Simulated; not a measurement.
# Br4Cu8N4, PBE: a self-consistent calculation at fixed positions

Program: an electronic-structure code (development build), plane waves with its own PAW datasets. The cell is disordered. It was generated, and needn't be a real material.

## Input

Lengths are in Å, energies in eV and positions fractional. Keys for the starting density, mixing and convergence are left out.

```yaml
crystal:
  lattice:
    - [6.539862, 0.972974, 0.076765]
    - [0.713624, 6.409316, -0.120988]
    - [2.005127, -1.348226, 7.217746]
  atoms:
    - { symbol: Br, position: [0.438013, 0.300341, 0.754227] }
    - { symbol: Br, position: [0.522756, 0.461476, 0.27327] }
    - { symbol: Br, position: [0.673668, 0.012473, 0.207627] }
    - { symbol: Br, position: [0.926347, 0.432636, 0.013314] }
    - { symbol: Cu, position: [0.181984, 0.832013, 0.511503] }
    - { symbol: Cu, position: [0.549495, 0.838659, 0.657631] }
    - { symbol: Cu, position: [0.138886, 0.72027, 0.868754] }
    - { symbol: Cu, position: [0.251722, 0.247284, 0.464662] }
    - { symbol: Cu, position: [0.504199, 0.723181, 0.013555] }
    - { symbol: Cu, position: [0.096456, 0.082889, 0.164919] }
    - { symbol: Cu, position: [0.799573, 0.084219, 0.848528] }
    - { symbol: Cu, position: [0.787483, 0.375249, 0.507112] }
    - { symbol: "N", position: [0.992047, 0.731982, 0.203681] }
    - { symbol: "N", position: [0.176085, 0.105193, 0.783316] }
    - { symbol: "N", position: [0.822073, 0.970918, 0.460224] }
    - { symbol: "N", position: [0.185694, 0.433289, 0.214992] }
kpoints:
  mp_grid: { grid: [3, 3, 3], shift: [0.0, 0.5, 0.0] }
magnetization:
  spin_polarized: false
scf:
  occupations: { method: fermi_dirac }
  lower_state_search: "off"
hamiltonian:
  pseudopotentials: { kind: paw }
  xc: pbe
basis:
  ecutwfc: 420
```

## Result

- Free energy: -65647.1606 eV per cell, -4102.9475 eV per atom (its zero depends on the PAW datasets)
- Energy extrapolated to zero smearing: -65647.0189 eV per cell
- Valence electrons: 200
- k-points at the start of the run: 14
- Spin: not polarised

Electrons near each atom are the smooth valence density's integral over a sphere (radii in Å: Br 1.40, Cu 1.40, N 1.02). The spheres may overlap, only waves up to 11 Å⁻¹ are summed, and the values aren't ionic charges.

| Atom | Electrons |
|---|---|
| Br 1 | 5.97 |
| Br 2 | 6.01 |
| Br 3 | 5.98 |
| Br 4 | 5.96 |
| Cu 5 | 17.97 |
| Cu 6 | 18.00 |
| Cu 7 | 18.01 |
| Cu 8 | 18.02 |
| Cu 9 | 17.97 |
| Cu 10 | 17.97 |
| Cu 11 | 18.01 |
| Cu 12 | 17.97 |
| N 13 | 4.27 |
| N 14 | 4.32 |
| N 15 | 4.28 |
| N 16 | 4.26 |

Long-wave Fourier components of the smooth valence density, as its integral over the cell times exp(-iG·r), in electrons:

| h k l | d, Å | Re | Im |
|---|---|---|---|
| 0 0 1 | 7.158 | -8.02 | 12.3 |
| 1 0 0 | 6.095 | 10.1 | -15.2 |
| 0 1 0 | 6.050 | 26.8 | 8.60 |
| 1 0 1 | 5.538 | -7.88 | -6.80 |
| 0 1 -1 | 5.297 | 22.0 | 12.0 |
| 1 1 0 | 5.167 | 25.1 | -21.6 |
| 1 1 1 | 4.289 | 0.41 | 13.3 |
| 0 1 1 | 4.151 | -16.1 | 31.1 |
| 1 1 -1 | 4.096 | 23.8 | 1.62 |
| 1 0 -1 | 4.074 | 14.3 | 18.7 |
| 1 -1 1 | 3.907 | -8.57 | -1.59 |
| 1 -1 0 | 3.752 | -3.34 | 15.9 |
| 1 0 2 | 3.596 | -0.13 | 10.6 |
| 0 0 2 | 3.579 | 27.1 | 1.21 |

This state isn't known to be the ground state.
